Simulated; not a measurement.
# Ca4C6Li2H2Tl12I4O4, PBE: a self-consistent calculation at fixed positions

Program: an electronic-structure code (development build), plane waves with its own PAW datasets. The cell is a stack of two films. It was generated, and needn't be a real material.

## Input

Lengths are in Å, energies in eV and positions fractional. Keys for the starting density, mixing and convergence are left out.

```yaml
crystal:
  lattice:
    - [6.514301, -0.000396, -0.025822]
    - [-0.00042, 6.854417, -0.038386]
    - [-0.064436, -0.090394, 16.31007]
  atoms:
    - { symbol: Ca, position: [0.422269, 0.147248, 0.051782] }
    - { symbol: Ca, position: [0.56425, 0.643378, 0.057859] }
    - { symbol: Ca, position: [0.032604, 0.790847, 0.051763] }
    - { symbol: Ca, position: [0.915939, 0.2913, 0.055588] }
    - { symbol: C, position: [0.878074, 0.606578, 0.17249] }
    - { symbol: C, position: [0.077666, 0.113251, 0.18008] }
    - { symbol: C, position: [0.579519, 0.345528, 0.177745] }
    - { symbol: C, position: [0.356676, 0.846751, 0.17427] }
    - { symbol: C, position: [0.242814, 0.967694, 0.175456] }
    - { symbol: C, position: [0.736192, 0.469029, 0.174146] }
    - { symbol: Li, position: [0.220778, 0.465482, 0.171237] }
    - { symbol: Li, position: [0.732231, 0.966455, 0.181124] }
    - { symbol: H, position: [0.236204, 0.461952, 0.059507] }
    - { symbol: H, position: [0.718779, 0.966707, 0.051407] }
    - { symbol: Tl, position: [0.818727, 0.660092, 0.500551] }
    - { symbol: Tl, position: [0.839379, 0.141084, 0.873327] }
    - { symbol: Tl, position: [0.332019, 0.416621, 0.550782] }
    - { symbol: Tl, position: [0.326678, 0.934227, 0.91723] }
    - { symbol: Tl, position: [0.826034, 0.173838, 0.497921] }
    - { symbol: Tl, position: [0.812329, 0.690491, 0.858176] }
    - { symbol: Tl, position: [0.318229, 0.202541, 0.363387] }
    - { symbol: Tl, position: [0.306889, 0.685768, 0.738137] }
    - { symbol: Tl, position: [0.826605, 0.38831, 0.313238] }
    - { symbol: Tl, position: [0.841243, 0.921907, 0.680281] }
    - { symbol: Tl, position: [0.32921, 0.667869, 0.378012] }
    - { symbol: Tl, position: [0.337284, 0.144217, 0.735045] }
    - { symbol: I, position: [0.839553, 0.925306, 0.306748] }
    - { symbol: I, position: [0.835017, 0.425344, 0.68099] }
    - { symbol: I, position: [0.328269, 0.916912, 0.558695] }
    - { symbol: I, position: [0.324033, 0.422152, 0.928626] }
    - { symbol: O, position: [0.564033, 0.414186, 0.429459] }
    - { symbol: O, position: [0.586344, 0.904093, 0.796821] }
    - { symbol: O, position: [0.068249, 0.417213, 0.434838] }
    - { symbol: O, position: [0.086241, 0.931396, 0.807158] }
kpoints:
  mp_grid: { grid: [3, 3, 2], shift: [0.0, 0.0, 0.5] }
magnetization:
  spin_polarized: false
scf:
  occupations: { method: fermi_dirac }
  lower_state_search: "off"
hamiltonian:
  pseudopotentials: { kind: paw }
  xc: pbe
basis:
  ecutwfc: 420
```

## Result

- Free energy: -178856.8473 eV per cell, -5260.4955 eV per atom (its zero depends on the PAW datasets)
- Energy extrapolated to zero smearing: -178856.6763 eV per cell
- Valence electrons: 320
- k-points at the start of the run: 9
- Spin: not polarised

Electrons near each atom are the smooth valence density's integral over a sphere (radii in Å: Ca 1.40, C 1.06, Li 1.40, H 0.66, Tl 1.40, I 1.40, O 0.95). The spheres may overlap, only waves up to 11 Å⁻¹ are summed, and the values aren't ionic charges.

| Atom | Electrons |
|---|---|
| Ca 1 | 8.66 |
| Ca 2 | 8.56 |
| Ca 3 | 8.51 |
| Ca 4 | 8.54 |
| C 5 | 4.06 |
| C 6 | 3.69 |
| C 7 | 4.02 |
| C 8 | 4.55 |
| C 9 | 4.92 |
| C 10 | 4.73 |
| Li 11 | 2.71 |
| Li 12 | 3.12 |
| H 13 | 0.67 |
| H 14 | 0.64 |
| Tl 15 | 11.19 |
| Tl 16 | 11.24 |
| Tl 17 | 11.23 |
| Tl 18 | 11.34 |
| Tl 19 | 11.20 |
| Tl 20 | 11.26 |
| Tl 21 | 11.22 |
| Tl 22 | 11.23 |
| Tl 23 | 11.27 |
| Tl 24 | 11.21 |
| Tl 25 | 11.20 |
| Tl 26 | 11.23 |
| I 27 | 15.14 |
| I 28 | 15.08 |
| I 29 | 15.09 |
| I 30 | 15.18 |
| O 31 | 5.52 |
| O 32 | 5.53 |
| O 33 | 5.51 |
| O 34 | 5.54 |

Long-wave Fourier components of the smooth valence density, as its integral over the cell times exp(-iG·r), in electrons:

| h k l | d, Å | Re | Im |
|---|---|---|---|
| 0 0 1 | 16.309 | -8.01 | 14.6 |
| 0 0 2 | 8.155 | 6.33 | 14.7 |
| 0 1 0 | 6.854 | 3.90 | -1.34 |
| 1 0 0 | 6.514 | 3.28 | 0.06 |
| 0 1 -1 | 6.344 | 22.0 | -7.35 |
| 0 1 1 | 6.294 | -1.10 | 16.8 |
| 1 0 -1 | 6.066 | -14.2 | -1.93 |
| 1 0 1 | 6.033 | 6.65 | -11.5 |
| 0 0 3 | 5.436 | 0.01 | -13.5 |
| 0 1 -2 | 5.276 | -23.0 | -10.6 |
| 0 1 2 | 5.218 | -16.3 | -9.22 |
| 1 0 -2 | 5.109 | -18.0 | -19.9 |
| 1 0 2 | 5.070 | -10.5 | -22.2 |
| 1 -1 0 | 4.722 | 2.89 | -9.12 |

This state isn't known to be the ground state.
